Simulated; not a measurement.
# Mg2In2, PBE: a self-consistent calculation at fixed positions

Program: an electronic-structure code (development build), plane waves with its own PAW datasets. The cell is disordered. It was generated, and needn't be a real material.

## Input

Lengths are in Å, energies in eV and positions fractional. Keys for the starting density, mixing and convergence are left out.

```yaml
crystal:
  lattice:
    - [5.033919, 0.34244, 0.671525]
    - [0.685605, 4.217736, 0.454699]
    - [0.290564, -0.804862, 4.533915]
  atoms:
    - { symbol: Mg, position: [0.223612, 0.864674, 0.429297] }
    - { symbol: Mg, position: [0.194835, 0.455431, 0.913214] }
    - { symbol: In, position: [0.738314, 0.040741, 0.931319] }
    - { symbol: In, position: [0.784247, 0.451087, 0.44639] }
kpoints:
  mp_grid: { grid: [4, 4, 4], shift: [0.5, 0.5, 0.0] }
magnetization:
  spin_polarized: false
scf:
  occupations: { method: fermi_dirac }
  lower_state_search: "off"
hamiltonian:
  pseudopotentials: { kind: paw }
  xc: pbe
basis:
  ecutwfc: 420
```

## Result

- Free energy: -15042.9386 eV per cell, -3760.7346 eV per atom (its zero depends on the PAW datasets)
- Energy extrapolated to zero smearing: -15042.9016 eV per cell
- Valence electrons: 46
- k-points at the start of the run: 32
- Spin: not polarised

Electrons near each atom are the smooth valence density's integral over a sphere (radii in Å: Mg 1.40, In 1.40). The spheres may overlap, only waves up to 11 Å⁻¹ are summed, and the values aren't ionic charges.

| Atom | Electrons |
|---|---|
| Mg 1 | 8.89 |
| Mg 2 | 8.91 |
| In 3 | 11.49 |
| In 4 | 11.51 |

Long-wave Fourier components of the smooth valence density, as the integral over the cell of the density times exp(-iG·r), in electrons:

| h k l | d, Å | Re | Im |
|---|---|---|---|
| 1 0 0 | 4.844 | 5.70 | 4.04 |
| 0 0 1 | 4.513 | -0.74 | 1.60 |
| 0 1 0 | 4.151 | -2.31 | -1.45 |
| 1 0 1 | 3.691 | -1.64 | 0.42 |
| 1 1 0 | 3.639 | 4.44 | 2.10 |
| 0 1 -1 | 3.228 | 0.56 | -6.33 |
| 1 0 -1 | 3.015 | -0.79 | 0.51 |
| 1 1 1 | 2.917 | -18.2 | 17.3 |
| 0 1 1 | 2.907 | 6.46 | -6.08 |
| 1 -1 0 | 2.820 | -10.6 | 2.09 |
| 1 1 -1 | 2.755 | 1.43 | 24.8 |
| 1 -1 1 | 2.623 | -5.56 | 23.1 |
| 2 0 0 | 2.422 | -22.3 | -4.55 |
| 2 1 0 | 2.369 | 1.17 | -0.68 |

This state isn't known to be the ground state.
